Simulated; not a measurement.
# Mo2Ge2Co2, a composed functional: a self-consistent calculation at fixed positions

Program: an electronic-structure code (development build), plane waves with its own PAW datasets. The cell is disordered. It was generated, and needn't be a real material.

## Input

Lengths are in Å, energies in eV and positions fractional. Keys for the starting density, mixing and convergence are left out.

```yaml
crystal:
  lattice:
    - [6.341952, -0.200169, -0.717182]
    - [-0.211169, 6.136427, 1.388389]
    - [-0.513311, -0.710099, 4.528854]
  atoms:
    - { symbol: Mo, position: [0.019245, 0.305037, 0.278445] }
    - { symbol: Mo, position: [0.408077, 0.620354, 0.711278] }
    - { symbol: Ge, position: [0.144495, 0.82769, 0.106842] }
    - { symbol: Ge, position: [0.750626, 0.703556, 0.311973] }
    - { symbol: Co, position: [0.474927, 0.192793, 0.131629] }
    - { symbol: Co, position: [0.744545, 0.049046, 0.723818] }
kpoints:
  mp_grid: { grid: [3, 3, 4], shift: [0.0, 0.5, 0.5] }
magnetization:
  spin_polarized: false
scf:
  occupations: { method: gaussian, width: 0.1178 }
  lower_state_search: "off"
hamiltonian:
  pseudopotentials: { kind: paw }
  xc: { exchange: b88, correlation: lda }
basis:
  ecutwfc: 420
```

## Result

- Free energy: -29031.4171 eV per cell, -4838.5695 eV per atom (its zero depends on the PAW datasets)
- Energy extrapolated to zero smearing: -29031.3387 eV per cell
- Valence electrons: 90
- k-points at the start of the run: 18
- Spin: not polarised

Electrons near each atom are the smooth valence density's integral over a sphere (radii in Å: Mo 1.40, Ge 1.40, Co 1.39). The spheres may overlap, only waves up to 11 Å⁻¹ are summed, and the values aren't ionic charges.

| Atom | Electrons |
|---|---|
| Mo 1 | 12.00 |
| Mo 2 | 12.09 |
| Ge 3 | 12.49 |
| Ge 4 | 12.47 |
| Co 5 | 15.89 |
| Co 6 | 15.92 |

Long-wave Fourier components of the smooth valence density, as its integral over the cell times exp(-iG·r), in electrons:

| h k l | d, Å | Re | Im |
|---|---|---|---|
| 0 1 0 | 6.262 | 10.0 | 0.65 |
| 1 0 0 | 6.217 | -6.41 | 7.91 |
| 1 -1 0 | 4.588 | -1.42 | 5.95 |
| 0 0 1 | 4.498 | 7.82 | -14.3 |
| 1 1 0 | 4.254 | 2.46 | 14.4 |
| 1 0 -1 | 4.075 | 2.97 | -1.45 |
| 0 1 1 | 3.747 | 3.73 | 1.19 |
| 1 -1 -1 | 3.578 | 22.8 | -16.0 |
| 0 1 -1 | 3.565 | 12.7 | -10.2 |
| 1 0 1 | 3.326 | -10.3 | -22.3 |
| 1 1 -1 | 3.274 | 16.7 | -12.9 |
| 0 2 0 | 3.131 | -18.6 | -16.0 |
| 2 0 0 | 3.108 | -2.01 | -0.98 |
| 1 -1 1 | 2.939 | -35.9 | -23.9 |

This state isn't known to be the ground state.
